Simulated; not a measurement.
# Ge2O8Os4, a composed functional +U: a self-consistent calculation at fixed positions

Program: an electronic-structure code (development build), plane waves with its own PAW datasets. The cell is a known structure type with other elements put in, at an estimated volume. It was generated, and needn't be a real material.

## Input

Lengths are in Å, energies in eV and positions fractional. Keys for the starting density, mixing and convergence are left out.

```yaml
crystal:
  lattice:
    - [0.0, 4.323449, 4.323449]
    - [4.323449, 0.0, 4.323449]
    - [4.323449, 4.323449, 0.0]
  atoms:
    - { symbol: Ge, position: [0.0, 0.0, 0.0] }
    - { symbol: Ge, position: [0.25, 0.25, 0.25] }
    - { symbol: O, position: [0.375, 0.375, 0.375] }
    - { symbol: O, position: [0.375, 0.875, 0.875] }
    - { symbol: O, position: [0.375, 0.375, 0.875] }
    - { symbol: O, position: [0.875, 0.375, 0.875] }
    - { symbol: O, position: [0.875, 0.375, 0.375] }
    - { symbol: O, position: [0.875, 0.875, 0.875] }
    - { symbol: O, position: [0.375, 0.875, 0.375] }
    - { symbol: O, position: [0.875, 0.875, 0.375] }
    - { symbol: Os, position: [0.625, 0.625, 0.625] }
    - { symbol: Os, position: [0.125, 0.625, 0.625] }
    - { symbol: Os, position: [0.625, 0.625, 0.125] }
    - { symbol: Os, position: [0.625, 0.125, 0.625] }
kpoints:
  mp_grid: { grid: [4, 4, 4], shift: [0.0, 0.0, 0.0] }
magnetization:
  spin_polarized: false
scf:
  occupations: { method: fermi_dirac, width: 0.0243 }
  lower_state_search: "off"
hamiltonian:
  pseudopotentials: { kind: paw }
  xc: { exchange: r2scan, correlation: pbesol }
  hubbard:
    projectors: all-electron-ortho-atomic
    sites: [{ species: Os, l: d, u_eff: 3.08 }]
basis:
  ecutwfc: 500
```

## Result

- Free energy: -58796.8362 eV per cell, -4199.7740 eV per atom (its zero depends on the PAW datasets)
- Energy extrapolated to zero smearing: -58796.8344 eV per cell
- Valence electrons: 140
- k-points at the start of the run: 8
- Spin: not polarised

Electrons near each atom are the smooth valence density's integral over a sphere (radii in Å: Ge 1.40, O 0.95, Os 1.40). The spheres may overlap, only waves up to 11 Å⁻¹ are summed, and the values aren't ionic charges.

| Atom | Electrons |
|---|---|
| Ge 1 | 13.86 |
| Ge 2 | 13.86 |
| O 3 | 5.78 |
| O 4 | 5.78 |
| O 5 | 5.78 |
| O 6 | 5.78 |
| O 7 | 5.78 |
| O 8 | 5.78 |
| O 9 | 5.78 |
| O 10 | 5.78 |
| Os 11 | 14.89 |
| Os 12 | 14.89 |
| Os 13 | 14.89 |
| Os 14 | 14.89 |

Eigenvalues of the Hubbard occupation matrices (for one spin):

- Os 11 5d: 0.21 0.21 0.96 0.98 0.98
- Os 12 5d: 0.21 0.21 0.96 0.98 0.98
- Os 13 5d: 0.21 0.21 0.96 0.98 0.98
- Os 14 5d: 0.21 0.21 0.96 0.98 0.98

Long-wave Fourier components of the smooth valence density, as its integral over the cell times exp(-iG·r), in electrons:

| h k l | d, Å | Re | Im |
|---|---|---|---|
| 0 0 1 | 4.992 | -6.47 | 6.47 |
| 0 1 0 | 4.992 | -6.47 | 6.47 |
| 1 0 0 | 4.992 | -6.47 | 6.47 |
| 1 1 1 | 4.992 | -6.47 | -6.47 |
| 0 1 -1 | 3.057 | 19.1 | 0.00 |
| 1 0 -1 | 3.057 | 19.1 | 0.00 |
| 1 1 2 | 3.057 | 19.1 | 0.00 |
| 1 2 1 | 3.057 | 19.1 | 0.00 |
| 1 -1 0 | 3.057 | 19.1 | 0.00 |
| 2 1 1 | 3.057 | 19.1 | 0.00 |
| 1 1 -1 | 2.607 | 19.9 | -19.9 |
| 1 2 0 | 2.607 | 19.9 | 19.9 |
| 2 1 0 | 2.607 | 19.9 | 19.9 |
| 2 2 1 | 2.607 | 19.9 | -19.9 |

This state isn't known to be the ground state.
